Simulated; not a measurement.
# Ge2Rb2C6, r2SCAN: a self-consistent calculation at fixed positions

Program: an electronic-structure code (development build), plane waves with its own PAW datasets. The cell is disordered. It was generated, and needn't be a real material.

## Input

Lengths are in Å, energies in eV and positions fractional. Keys for the starting density, mixing and convergence are left out.

```yaml
crystal:
  lattice:
    - [5.453985, -0.549174, -0.526534]
    - [-0.217641, 5.140804, 0.288295]
    - [0.029996, -0.253601, 7.065469]
  atoms:
    - { symbol: Ge, position: [0.601588, 0.158133, 0.414562] }
    - { symbol: Ge, position: [0.803805, 0.46474, 0.853254] }
    - { symbol: Rb, position: [0.229379, 0.701274, 0.180609] }
    - { symbol: Rb, position: [0.129618, 0.015792, 0.665335] }
    - { symbol: C, position: [0.901284, 0.485056, 0.539131] }
    - { symbol: C, position: [0.761255, 0.967457, 0.166776] }
    - { symbol: C, position: [0.644619, 0.860709, 0.819816] }
    - { symbol: C, position: [0.638778, 0.726408, 0.499746] }
    - { symbol: C, position: [0.52715, 0.135079, 0.978559] }
    - { symbol: C, position: [0.379204, 0.550653, 0.76182] }
kpoints:
  mp_grid: { grid: [4, 4, 3], shift: [0.5, 0.0, 0.0] }
magnetization:
  spin_polarized: false
scf:
  occupations: { method: methfessel_paxton, width: 0.0269 }
  lower_state_search: "off"
hamiltonian:
  pseudopotentials: { kind: paw }
  xc: r2scan
basis:
  ecutwfc: 500
```

## Result

- Free energy: -16647.2271 eV per cell, -1664.7227 eV per atom (its zero depends on the PAW datasets)
- Energy extrapolated to zero smearing: -16647.2268 eV per cell
- Valence electrons: 70
- k-points at the start of the run: 24
- Spin: not polarised

Electrons near each atom are the smooth valence density's integral over a sphere (radii in Å: Ge 1.40, Rb 1.40, C 1.06). The spheres may overlap, only waves up to 11 Å⁻¹ are summed, and the values aren't ionic charges.

| Atom | Electrons |
|---|---|
| Ge 1 | 12.66 |
| Ge 2 | 12.65 |
| Rb 3 | 7.49 |
| Rb 4 | 7.51 |
| C 5 | 3.26 |
| C 6 | 3.15 |
| C 7 | 3.23 |
| C 8 | 3.17 |
| C 9 | 3.22 |
| C 10 | 3.12 |

Long-wave Fourier components of the smooth valence density, as its integral over the cell times exp(-iG·r), in electrons:

| h k l | d, Å | Re | Im |
|---|---|---|---|
| 0 0 1 | 7.043 | -3.92 | 8.46 |
| 1 0 0 | 5.427 | -7.12 | 15.7 |
| 0 1 0 | 5.098 | 0.05 | -2.37 |
| 1 0 -1 | 4.489 | 8.67 | -7.55 |
| 0 1 1 | 4.144 | -7.53 | -3.68 |
| 1 0 1 | 4.131 | -0.36 | 5.80 |
| 0 1 -1 | 4.115 | -8.66 | 15.0 |
| 1 -1 0 | 4.019 | -17.0 | -9.53 |
| 1 -1 -1 | 3.599 | -7.28 | -8.22 |
| 0 0 2 | 3.521 | -1.55 | 10.6 |
| 1 1 0 | 3.472 | 1.09 | 0.76 |
| 1 -1 1 | 3.391 | 6.61 | 8.67 |
| 1 1 -1 | 3.178 | -18.5 | -2.40 |
| 1 0 -2 | 3.077 | 12.6 | 16.9 |

This state isn't known to be the ground state.
